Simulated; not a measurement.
# In2Nd6, r2SCAN +U: a self-consistent calculation at fixed positions

Program: an electronic-structure code (development build), plane waves with its own PAW datasets. The cell matches entry 1538085 of the Crystallography Open Database, at 1.049 times its volume per atom.

## Input

Lengths are in Å, energies in eV and positions fractional. Keys for the starting density, mixing and convergence are left out.

```yaml
crystal:
  lattice:
    - [5.01925007, 5.01925007, 0.0]
    - [5.01925007, -5.01925007, 0.0]
    - [0.0, 0.0, 5.01925007]
  atoms:
    - { symbol: In, position: [0.0, 0.0, 0.0], spin: 0.0 }
    - { symbol: In, position: [0.5, 0.5, 0.0], spin: 0.0 }
    - { symbol: Nd, position: [0.25, 0.75, 0.5], spin: 3.0 }
    - { symbol: Nd, position: [0.75, 0.25, 0.5], spin: 3.0 }
    - { symbol: Nd, position: [0.25, 0.25, 0.5], spin: 3.0 }
    - { symbol: Nd, position: [0.75, 0.75, 0.5], spin: 3.0 }
    - { symbol: Nd, position: [0.0, 0.5, 0.0], spin: 3.0 }
    - { symbol: Nd, position: [0.5, 0.0, 0.0], spin: 3.0 }
kpoints:
  mp_grid: { grid: [3, 3, 4], shift: [0.0, 0.0, 0.0] }
magnetization:
  spin_polarized: true
scf:
  occupations: { method: fermi_dirac }
hamiltonian:
  pseudopotentials: { kind: paw }
  xc: r2scan
  hubbard:
    projectors: all-electron-ortho-atomic
    sites: [{ species: Nd, l: f, u_eff: 2.39 }]
basis:
  ecutwfc: 500
```

## Result

- Free energy: -55297.0587 eV per cell, -6912.1323 eV per atom (its zero depends on the PAW datasets)
- Energy extrapolated to zero smearing: -55296.9373 eV per cell
- Valence electrons: 110
- k-points at the start of the run: 19 (the crystal's symmetry wasn't imposed)
- Spin: collinear
- Total spin moment of the cell: about 22.8 μB

Electrons near each atom are the smooth valence density's integral over a sphere (radii in Å: In 1.40, Nd 1.40). The spheres may overlap, only waves up to 11 Å⁻¹ are summed, and the values aren't ionic charges. The spin moments are the program's own, from other spheres that don't overlap.

| Atom | Electrons | Spin moment, μB |
|---|---|---|
| In 1 | 11.50 | -0.17 |
| In 2 | 11.50 | -0.17 |
| Nd 3 | 11.52 | 3.57 |
| Nd 4 | 11.52 | 3.57 |
| Nd 5 | 11.52 | 3.58 |
| Nd 6 | 11.52 | 3.58 |
| Nd 7 | 11.51 | 3.57 |
| Nd 8 | 11.51 | 3.57 |

Long-wave Fourier components of the smooth valence density, as its integral over the cell times exp(-iG·r), in electrons:

| h k l | d, Å | Re | Im |
|---|---|---|---|
| 0 0 1 | 5.019 | 0.59 | 0.00 |
| 1 1 0 | 5.019 | 0.58 | 0.00 |
| 1 -1 0 | 5.019 | 0.57 | 0.00 |
| 0 2 0 | 3.549 | 1.89 | 0.00 |
| 1 1 1 | 3.549 | 1.92 | 0.00 |
| 1 1 -1 | 3.549 | 1.92 | 0.00 |
| 1 -1 1 | 3.549 | 1.91 | 0.00 |
| 1 -1 -1 | 3.549 | 1.91 | 0.00 |
| 2 0 0 | 3.549 | 1.89 | 0.00 |
| 0 2 1 | 2.898 | 51.6 | 0.00 |
| 0 2 -1 | 2.898 | 51.6 | 0.00 |
| 2 0 1 | 2.898 | 51.6 | 0.00 |
| 2 0 -1 | 2.898 | 51.6 | 0.00 |
| 0 0 2 | 2.510 | 42.8 | 0.00 |

A later search on this cell and these settings reached a lower state, so the state above isn't the ground state. An open f shell has many self-consistent states, and a run often ends in a higher one.
